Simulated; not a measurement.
# CoI2Dy4Pt4Si4, PBE: a self-consistent calculation at fixed positions

Program: an electronic-structure code (development build), plane waves with its own PAW datasets. The cell is a stack of two films. It was generated, and needn't be a real material.

## Input

Lengths are in Å, energies in eV and positions fractional. Keys for the starting density, mixing and convergence are left out.

```yaml
crystal:
  lattice:
    - [7.429986, 0.055231, -0.047108]
    - [0.542845, 4.06088, 0.018605]
    - [-0.070992, 0.059874, 10.908074]
  atoms:
    - { symbol: Co, position: [0.266957, 0.172924, 0.218552] }
    - { symbol: I, position: [0.932085, 0.369199, 0.099263] }
    - { symbol: I, position: [0.375832, 0.617251, 0.053714] }
    - { symbol: Dy, position: [0.948266, 0.842416, 0.779408] }
    - { symbol: Dy, position: [0.444185, 0.356328, 0.448461] }
    - { symbol: Dy, position: [0.443263, 0.854598, 0.851787] }
    - { symbol: Dy, position: [0.933122, 0.338792, 0.523012] }
    - { symbol: Pt, position: [0.157323, 0.838502, 0.364067] }
    - { symbol: Pt, position: [0.250466, 0.376967, 0.712152] }
    - { symbol: Pt, position: [0.629047, 0.848168, 0.588779] }
    - { symbol: Pt, position: [0.738897, 0.362708, 0.931573] }
    - { symbol: Si, position: [0.259704, 0.826707, 0.605634] }
    - { symbol: Si, position: [0.147465, 0.341473, 0.941381] }
    - { symbol: Si, position: [0.76403, 0.860387, 0.356219] }
    - { symbol: Si, position: [0.63635, 0.375597, 0.692268] }
kpoints:
  mp_grid: { grid: [3, 5, 2], shift: [0.5, 0.0, 0.5] }
magnetization:
  spin_polarized: false
scf:
  occupations: { method: fermi_dirac }
  lower_state_search: "off"
hamiltonian:
  pseudopotentials: { kind: paw }
  xc: pbe
basis:
  ecutwfc: 420
```

## Result

- Free energy: -115196.8970 eV per cell, -7679.7931 eV per atom (its zero depends on the PAW datasets)
- Energy extrapolated to zero smearing: -115195.3355 eV per cell
- Valence electrons: 219
- k-points at the start of the run: 15
- Spin: not polarised

Electrons near each atom are the smooth valence density's integral over a sphere (radii in Å: Co 1.39, I 1.40, Dy 1.40, Pt 1.40, Si 1.40). The spheres may overlap, only waves up to 11 Å⁻¹ are summed, and the values aren't ionic charges.

| Atom | Electrons |
|---|---|
| Co 1 | 16.45 |
| I 2 | 15.38 |
| I 3 | 15.30 |
| Dy 4 | 17.97 |
| Dy 5 | 18.00 |
| Dy 6 | 18.26 |
| Dy 7 | 17.95 |
| Pt 8 | 16.92 |
| Pt 9 | 17.31 |
| Pt 10 | 17.30 |
| Pt 11 | 17.22 |
| Si 12 | 3.80 |
| Si 13 | 3.59 |
| Si 14 | 2.95 |
| Si 15 | 3.79 |

Long-wave Fourier components of the smooth valence density, as its integral over the cell times exp(-iG·r), in electrons:

| h k l | d, Å | Re | Im |
|---|---|---|---|
| 0 0 1 | 10.907 | -7.89 | 23.9 |
| 1 0 0 | 7.357 | -2.53 | -21.8 |
| 1 0 -1 | 6.140 | 21.6 | 9.11 |
| 1 0 1 | 6.059 | -24.4 | -3.69 |
| 0 0 2 | 5.454 | 11.3 | 5.71 |
| 1 0 -2 | 4.411 | -17.8 | 39.7 |
| 1 0 2 | 4.351 | -9.43 | 22.2 |
| 0 1 0 | 4.056 | -14.7 | -10.3 |
| 0 1 1 | 3.816 | -29.2 | 6.57 |
| 0 1 -1 | 3.788 | 11.5 | 1.96 |
| 1 1 0 | 3.783 | -0.98 | -16.3 |
| 2 0 0 | 3.678 | 1.98 | 32.6 |
| 0 0 3 | 3.636 | -19.0 | -12.8 |
| 1 1 1 | 3.578 | 2.06 | -29.8 |

This state isn't known to be the ground state.
